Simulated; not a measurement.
# In6Tb2, r2SCAN: a self-consistent calculation at fixed positions

Program: an electronic-structure code (development build), plane waves with its own PAW datasets. The cell is strained, with displaced atoms. It was generated, and needn't be a real material.

## Input

Lengths are in Å, energies in eV and positions fractional. Keys for the starting density, mixing and convergence are left out.

```yaml
crystal:
  lattice:
    - [9.133479, -0.142331, 0.183171]
    - [-0.071166, 4.595366, -0.037877]
    - [0.091586, -0.037877, 4.654238]
  atoms:
    - { symbol: In, position: [0.015013, 0.494811, 0.515197] }
    - { symbol: In, position: [0.483476, 0.525574, 0.506291] }
    - { symbol: In, position: [0.237204, 0.973282, 0.443522] }
    - { symbol: In, position: [0.792344, 0.967409, 0.486869] }
    - { symbol: In, position: [0.246123, 0.501481, 0.01012] }
    - { symbol: In, position: [0.760039, 0.483296, 0.048855] }
    - { symbol: Tb, position: [0.998505, 0.997264, 0.061423] }
    - { symbol: Tb, position: [0.533598, 0.98685, 0.03328] }
kpoints:
  mp_grid: { grid: [2, 4, 4], shift: [0.0, 0.0, 0.5] }
magnetization:
  spin_polarized: false
scf:
  occupations: { method: fermi_dirac }
  lower_state_search: standard
hamiltonian:
  pseudopotentials: { kind: paw }
  xc: r2scan
basis:
  ecutwfc: 500
```

## Result

- Free energy: -53576.2763 eV per cell, -6697.0345 eV per atom (its zero depends on the PAW datasets)
- Energy extrapolated to zero smearing: -53576.1051 eV per cell
- Valence electrons: 116
- k-points at the start of the run: 16
- Spin: not polarised

Electrons near each atom are the smooth valence density's integral over a sphere (radii in Å: In 1.40, Tb 1.40). The spheres may overlap, only waves up to 11 Å⁻¹ are summed, and the values aren't ionic charges.

| Atom | Electrons |
|---|---|
| In 1 | 11.55 |
| In 2 | 11.47 |
| In 3 | 11.54 |
| In 4 | 11.61 |
| In 5 | 11.50 |
| In 6 | 11.55 |
| Tb 7 | 17.00 |
| Tb 8 | 16.82 |

Long-wave Fourier components of the smooth valence density, as its integral over the cell times exp(-iG·r), in electrons:

| h k l | d, Å | Re | Im |
|---|---|---|---|
| 1 0 0 | 9.125 | 5.63 | 1.11 |
| 0 0 1 | 4.651 | 8.59 | -15.5 |
| 0 1 0 | 4.593 | 9.52 | 5.51 |
| 2 0 0 | 4.562 | 9.61 | -1.38 |
| 1 0 1 | 4.211 | -2.26 | 1.61 |
| 1 -1 0 | 4.154 | 2.01 | 6.86 |
| 1 0 -1 | 4.079 | -3.26 | 6.82 |
| 1 1 0 | 4.053 | 3.33 | 2.50 |
| 2 0 1 | 3.323 | 4.42 | -6.88 |
| 0 1 -1 | 3.294 | 7.55 | 5.35 |
| 2 -1 0 | 3.288 | 9.42 | -2.96 |
| 0 1 1 | 3.243 | 8.72 | -12.3 |
| 2 0 -1 | 3.195 | 5.72 | -7.42 |
| 2 1 0 | 3.189 | 8.39 | -2.54 |

This state isn't known to be the ground state.
